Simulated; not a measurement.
# Br6Cr2Cs2, PBE: a self-consistent calculation at fixed positions

Program: an electronic-structure code (development build), plane waves with its own PAW datasets. The cell is strained, with displaced atoms. It was generated, and needn't be a real material.

## Input

Lengths are in Å, energies in eV and positions fractional. Keys for the starting density, mixing and convergence are left out.

```yaml
crystal:
  lattice:
    - [3.784612, 6.622499, 0.016871]
    - [-3.780554, 6.620156, -0.015012]
    - [0.027337, 0.000921, 6.588538]
  atoms:
    - { symbol: Br, position: [0.182357, 0.655102, 0.261548] }
    - { symbol: Br, position: [0.321608, 0.869723, 0.719535] }
    - { symbol: Br, position: [0.110895, 0.188125, 0.22852] }
    - { symbol: Br, position: [0.812954, 0.316786, 0.771667] }
    - { symbol: Br, position: [0.698294, 0.179019, 0.201738] }
    - { symbol: Br, position: [0.819288, 0.835918, 0.776509] }
    - { symbol: Cr, position: [0.942372, 0.024331, 0.983616] }
    - { symbol: Cr, position: [0.013034, 0.014645, 0.493184] }
    - { symbol: Cs, position: [0.361424, 0.286331, 0.746855] }
    - { symbol: Cs, position: [0.6284, 0.702528, 0.246447] }
kpoints:
  mp_grid: { grid: [3, 3, 3], shift: [0.0, 0.0, 0.5] }
magnetization:
  spin_polarized: false
scf:
  occupations: { method: fermi_dirac }
  lower_state_search: "off"
hamiltonian:
  pseudopotentials: { kind: paw }
  xc: pbe
basis:
  ecutwfc: 420
```

## Result

- Free energy: -34802.6853 eV per cell, -3480.2685 eV per atom (its zero depends on the PAW datasets)
- Energy extrapolated to zero smearing: -34802.4246 eV per cell
- Valence electrons: 88
- k-points at the start of the run: 14
- Spin: not polarised

Electrons near each atom are the smooth valence density's integral over a sphere (radii in Å: Br 1.40, Cr 1.40, Cs 1.40). The spheres may overlap, only waves up to 11 Å⁻¹ are summed, and the values aren't ionic charges.

| Atom | Electrons |
|---|---|
| Br 1 | 6.04 |
| Br 2 | 6.10 |
| Br 3 | 6.11 |
| Br 4 | 6.14 |
| Br 5 | 6.28 |
| Br 6 | 6.10 |
| Cr 7 | 13.44 |
| Cr 8 | 12.93 |
| Cs 9 | 6.69 |
| Cs 10 | 6.68 |

Long-wave Fourier components of the smooth valence density, as its integral over the cell times exp(-iG·r), in electrons:

| h k l | d, Å | Re | Im |
|---|---|---|---|
| 1 1 0 | 6.621 | 25.7 | -1.43 |
| 0 0 1 | 6.588 | 2.73 | 0.86 |
| 1 0 0 | 6.571 | 22.5 | 4.95 |
| 0 1 0 | 6.567 | 27.6 | -5.03 |
| 1 1 1 | 4.671 | -2.46 | 3.34 |
| 1 0 1 | 4.670 | 0.06 | 7.12 |
| 1 1 -1 | 4.670 | 2.84 | 7.41 |
| 0 1 -1 | 4.668 | -2.37 | -7.10 |
| 1 0 -1 | 4.635 | 0.20 | 10.3 |
| 0 1 1 | 4.635 | 3.27 | 0.51 |
| 2 1 0 | 3.814 | 20.4 | 4.20 |
| 1 2 0 | 3.812 | 20.7 | -6.45 |
| 1 -1 0 | 3.783 | 19.2 | 7.60 |
| 2 2 0 | 3.311 | 7.28 | -0.26 |

This state isn't known to be the ground state.
